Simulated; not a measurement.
# Ag3BO3, r2SCAN: a self-consistent calculation at fixed positions

Program: an electronic-structure code (development build), plane waves with its own PAW datasets. The cell is disordered. It was generated, and needn't be a real material.

## Input

Lengths are in Å, energies in eV and positions fractional. Keys for the starting density, mixing and convergence are left out.

```yaml
crystal:
  lattice:
    - [4.49579, 0.274881, 0.450449]
    - [-0.30011, 5.572446, 0.390082]
    - [0.781366, 0.771071, 4.315804]
  atoms:
    - { symbol: Ag, position: [0.957326, 0.094092, 0.704935] }
    - { symbol: Ag, position: [0.578278, 0.260363, 0.264941] }
    - { symbol: Ag, position: [0.143501, 0.624901, 0.480069] }
    - { symbol: B, position: [0.383641, 0.976512, 0.980299] }
    - { symbol: O, position: [0.564257, 0.798349, 0.63038] }
    - { symbol: O, position: [0.699859, 0.686024, 0.248001] }
    - { symbol: O, position: [0.100716, 0.708676, 0.967792] }
kpoints:
  mp_grid: { grid: [4, 4, 4], shift: [0.5, 0.5, 0.5] }
magnetization:
  spin_polarized: false
scf:
  occupations: { method: fermi_dirac }
  lower_state_search: "off"
hamiltonian:
  pseudopotentials: { kind: paw }
  xc: r2scan
basis:
  ecutwfc: 500
```

## Result

- Free energy: -24660.5268 eV per cell, -3522.9324 eV per atom (its zero depends on the PAW datasets)
- Energy extrapolated to zero smearing: -24660.4867 eV per cell
- Valence electrons: 78
- k-points at the start of the run: 32
- Spin: not polarised

Electrons near each atom are the smooth valence density's integral over a sphere (radii in Å: Ag 1.40, B 1.15, O 0.95). The spheres may overlap, only waves up to 11 Å⁻¹ are summed, and the values aren't ionic charges.

| Atom | Electrons |
|---|---|
| Ag 1 | 17.94 |
| Ag 2 | 17.85 |
| Ag 3 | 17.93 |
| B 4 | 2.12 |
| O 5 | 5.39 |
| O 6 | 5.36 |
| O 7 | 5.42 |

Long-wave Fourier components of the smooth valence density, as its integral over the cell times exp(-iG·r), in electrons:

| h k l | d, Å | Re | Im |
|---|---|---|---|
| 0 1 0 | 5.435 | 1.22 | 1.85 |
| 1 0 0 | 4.338 | 7.12 | 1.93 |
| 0 0 1 | 4.153 | -17.3 | -2.51 |
| 0 1 1 | 3.755 | 0.90 | 11.8 |
| 1 0 1 | 3.548 | -0.16 | 27.3 |
| 1 -1 0 | 3.484 | -10.1 | 0.09 |
| 1 1 0 | 3.304 | 15.6 | 17.3 |
| 1 1 1 | 3.212 | 12.8 | -0.99 |
| 0 1 -1 | 2.978 | 9.68 | -18.7 |
| 1 -1 1 | 2.778 | -16.1 | 0.61 |
| 0 2 0 | 2.718 | -15.8 | -23.5 |
| 1 0 -1 | 2.646 | -8.71 | -15.3 |
| 1 -1 -1 | 2.572 | 26.3 | -16.9 |
| 0 2 1 | 2.569 | 5.39 | 25.2 |

This state isn't known to be the ground state.
